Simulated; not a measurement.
# Au3Y8, PBE: a self-consistent calculation at fixed positions

Program: an electronic-structure code (development build), plane waves with its own PAW datasets. The cell is a crystal's, with a point defect. It was generated, and needn't be a real material.

## Input

Lengths are in Å, energies in eV and positions fractional. Keys for the starting density, mixing and convergence are left out.

```yaml
crystal:
  lattice:
    - [7.203417, 0.153674, 0.050391]
    - [0.106546, 5.017154, 0.097021]
    - [0.06309, 0.1752, 8.676436]
  atoms:
    - { symbol: Au, position: [0.265185, 0.758484, 0.90983] }
    - { symbol: Au, position: [0.736328, 0.236581, 0.106059] }
    - { symbol: Au, position: [0.761187, 0.745512, 0.598379] }
    - { symbol: "Y", position: [0.151641, 0.220795, 0.081847] }
    - { symbol: "Y", position: [0.340271, 0.70877, 0.581459] }
    - { symbol: "Y", position: [0.651074, 0.248874, 0.419797] }
    - { symbol: "Y", position: [0.849195, 0.774925, 0.909125] }
    - { symbol: "Y", position: [0.004844, 0.304573, 0.683613] }
    - { symbol: "Y", position: [0.477696, 0.751851, 0.17254] }
    - { symbol: "Y", position: [0.512291, 0.249043, 0.851381] }
    - { symbol: "Y", position: [0.999875, 0.762248, 0.291749] }
kpoints:
  mp_grid: { grid: [3, 4, 2], shift: [0.0, 0.5, 0.5] }
magnetization:
  spin_polarized: false
scf:
  occupations: { method: gaussian, width: 0.0158 }
  lower_state_search: "off"
hamiltonian:
  pseudopotentials: { kind: paw }
  xc: pbe
basis:
  ecutwfc: 420
```

## Result

- Free energy: -70241.1594 eV per cell, -6385.5599 eV per atom (its zero depends on the PAW datasets)
- Energy extrapolated to zero smearing: -70241.1580 eV per cell
- Valence electrons: 145
- k-points at the start of the run: 12
- Spin: not polarised

Electrons near each atom are the smooth valence density's integral over a sphere (radii in Å: Au 1.40, Y 1.40). The spheres may overlap, only waves up to 11 Å⁻¹ are summed, and the values aren't ionic charges.

| Atom | Electrons |
|---|---|
| Au 1 | 17.97 |
| Au 2 | 17.97 |
| Au 3 | 17.92 |
| Y 4 | 8.95 |
| Y 5 | 8.84 |
| Y 6 | 8.87 |
| Y 7 | 8.94 |
| Y 8 | 8.83 |
| Y 9 | 8.89 |
| Y 10 | 8.88 |
| Y 11 | 8.81 |

Long-wave Fourier components of the smooth valence density, as its integral over the cell times exp(-iG·r), in electrons:

| h k l | d, Å | Re | Im |
|---|---|---|---|
| 0 0 1 | 8.671 | 18.2 | 8.15 |
| 1 0 0 | 7.198 | -1.43 | 16.2 |
| 1 0 1 | 5.574 | 6.52 | -13.1 |
| 1 0 -1 | 5.503 | -8.88 | -15.6 |
| 0 1 0 | 5.011 | 0.53 | 16.1 |
| 0 1 1 | 4.414 | -7.96 | -15.8 |
| 0 0 2 | 4.335 | 11.8 | -15.5 |
| 0 1 -1 | 4.267 | 21.2 | -6.77 |
| 1 1 0 | 4.196 | 16.2 | 3.32 |
| 1 -1 0 | 4.034 | -15.5 | -0.34 |
| 1 1 1 | 3.838 | 18.4 | -12.7 |
| 1 0 2 | 3.735 | 13.8 | -1.46 |
| 1 1 -1 | 3.719 | 16.1 | 11.2 |
| 1 0 -2 | 3.693 | -24.2 | 5.14 |

This state isn't known to be the ground state.
